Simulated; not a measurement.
# Ca5P10B6Bi2O12, PBEsol: a self-consistent calculation at fixed positions

Program: an electronic-structure code (development build), plane waves with its own PAW datasets. The cell is a stack of two films. It was generated, and needn't be a real material.

## Input

Lengths are in Å, energies in eV and positions fractional. Keys for the starting density, mixing and convergence are left out.

```yaml
crystal:
  lattice:
    - [4.259177, 0.048528, 0.037695]
    - [1.827417, 4.000184, 0.02464]
    - [0.268047, 0.069671, 31.057721]
  atoms:
    - { symbol: Ca, position: [0.483974, 0.351756, 0.048462] }
    - { symbol: Ca, position: [0.758812, 0.732937, 0.158677] }
    - { symbol: Ca, position: [0.097286, 0.080019, 0.264233] }
    - { symbol: Ca, position: [0.461788, 0.347045, 0.367792] }
    - { symbol: Ca, position: [0.764368, 0.692988, 0.468352] }
    - { symbol: P, position: [0.78282, 0.725304, 0.076521] }
    - { symbol: P, position: [0.122703, 0.087186, 0.184622] }
    - { symbol: P, position: [0.452259, 0.352272, 0.290506] }
    - { symbol: P, position: [0.752516, 0.705858, 0.391397] }
    - { symbol: P, position: [0.131942, 0.038441, 0.494805] }
    - { symbol: P, position: [0.14093, 0.021402, 0.026526] }
    - { symbol: P, position: [0.436048, 0.373254, 0.129402] }
    - { symbol: P, position: [0.802073, 0.686747, 0.237445] }
    - { symbol: P, position: [0.09846, 0.062544, 0.33766] }
    - { symbol: P, position: [0.433182, 0.39712, 0.442937] }
    - { symbol: B, position: [0.66138, 0.539777, 0.637709] }
    - { symbol: B, position: [0.887613, 0.772142, 0.857841] }
    - { symbol: B, position: [0.199836, 0.387613, 0.586886] }
    - { symbol: B, position: [0.430732, 0.648712, 0.810541] }
    - { symbol: B, position: [0.753213, 0.008166, 0.679546] }
    - { symbol: B, position: [0.028674, 0.268393, 0.89777] }
    - { symbol: Bi, position: [0.05141, 0.373869, 0.743268] }
    - { symbol: Bi, position: [0.301556, 0.631028, 0.967721] }
    - { symbol: O, position: [0.345115, 0.515771, 0.625981] }
    - { symbol: O, position: [0.55425, 0.818021, 0.846897] }
    - { symbol: O, position: [0.684176, 0.829933, 0.647254] }
    - { symbol: O, position: [0.855736, 0.136303, 0.865294] }
    - { symbol: O, position: [0.369406, 0.223961, 0.550482] }
    - { symbol: O, position: [0.581879, 0.46494, 0.775238] }
    - { symbol: O, position: [0.919805, 0.855964, 0.716418] }
    - { symbol: O, position: [0.200834, 0.072305, 0.935845] }
    - { symbol: O, position: [0.751747, 0.313017, 0.676185] }
    - { symbol: O, position: [0.013478, 0.587064, 0.891536] }
    - { symbol: O, position: [0.879227, 0.404479, 0.593087] }
    - { symbol: O, position: [0.11784, 0.634858, 0.816028] }
kpoints:
  mp_grid: { grid: [5, 5, 1], shift: [0.5, 0.5, 0.5] }
magnetization:
  spin_polarized: false
scf:
  occupations: { method: fermi_dirac }
  lower_state_search: "off"
hamiltonian:
  pseudopotentials: { kind: paw }
  xc: pbesol
basis:
  ecutwfc: 420
```

## Result

- Free energy: -48498.2755 eV per cell, -1385.6650 eV per atom (its zero depends on the PAW datasets)
- Energy extrapolated to zero smearing: -48498.0485 eV per cell
- Valence electrons: 220
- k-points at the start of the run: 13
- Spin: not polarised

Electrons near each atom are the smooth valence density's integral over a sphere (radii in Å: Ca 1.40, P 1.39, B 1.15, Bi 1.40, O 0.95). The spheres may overlap, only waves up to 11 Å⁻¹ are summed, and the values aren't ionic charges.

| Atom | Electrons |
|---|---|
| Ca 1 | 9.03 |
| Ca 2 | 9.01 |
| Ca 3 | 9.24 |
| Ca 4 | 9.21 |
| Ca 5 | 8.99 |
| P 6 | 4.33 |
| P 7 | 4.35 |
| P 8 | 4.43 |
| P 9 | 4.44 |
| P 10 | 4.09 |
| P 11 | 4.59 |
| P 12 | 4.32 |
| P 13 | 4.35 |
| P 14 | 4.45 |
| P 15 | 4.44 |
| B 16 | 5.04 |
| B 17 | 5.48 |
| B 18 | 4.77 |
| B 19 | 4.79 |
| B 20 | 5.42 |
| B 21 | 4.39 |
| Bi 22 | 12.68 |
| Bi 23 | 12.93 |
| O 24 | 5.79 |
| O 25 | 5.87 |
| O 26 | 6.02 |
| O 27 | 5.77 |
| O 28 | 5.65 |
| O 29 | 5.87 |
| O 30 | 5.86 |
| O 31 | 5.77 |
| O 32 | 5.99 |
| O 33 | 6.09 |
| O 34 | 5.86 |
| O 35 | 5.91 |

Long-wave Fourier components of the smooth valence density, as its integral over the cell times exp(-iG·r), in electrons:

| h k l | d, Å | Re | Im |
|---|---|---|---|
| 0 0 1 | 31.054 | 7.35 | 22.8 |
| 0 0 2 | 15.527 | -10.1 | 5.36 |
| 0 0 3 | 10.351 | 7.21 | -0.22 |
| 0 0 4 | 7.763 | -4.02 | 6.56 |
| 0 0 5 | 6.211 | 1.45 | -6.00 |
| 0 0 6 | 5.176 | 1.30 | 3.52 |
| 0 0 7 | 4.436 | 3.09 | -10.0 |
| 0 1 0 | 3.979 | -26.2 | -1.62 |
| 0 1 1 | 3.949 | -0.32 | -3.69 |
| 0 1 -1 | 3.945 | 6.40 | 29.6 |
| 0 0 8 | 3.882 | 12.1 | 4.57 |
| 0 1 2 | 3.858 | -8.04 | 7.36 |
| 1 0 0 | 3.854 | 5.81 | 1.41 |
| 0 1 -2 | 3.851 | 1.69 | -0.36 |

This state isn't known to be the ground state.
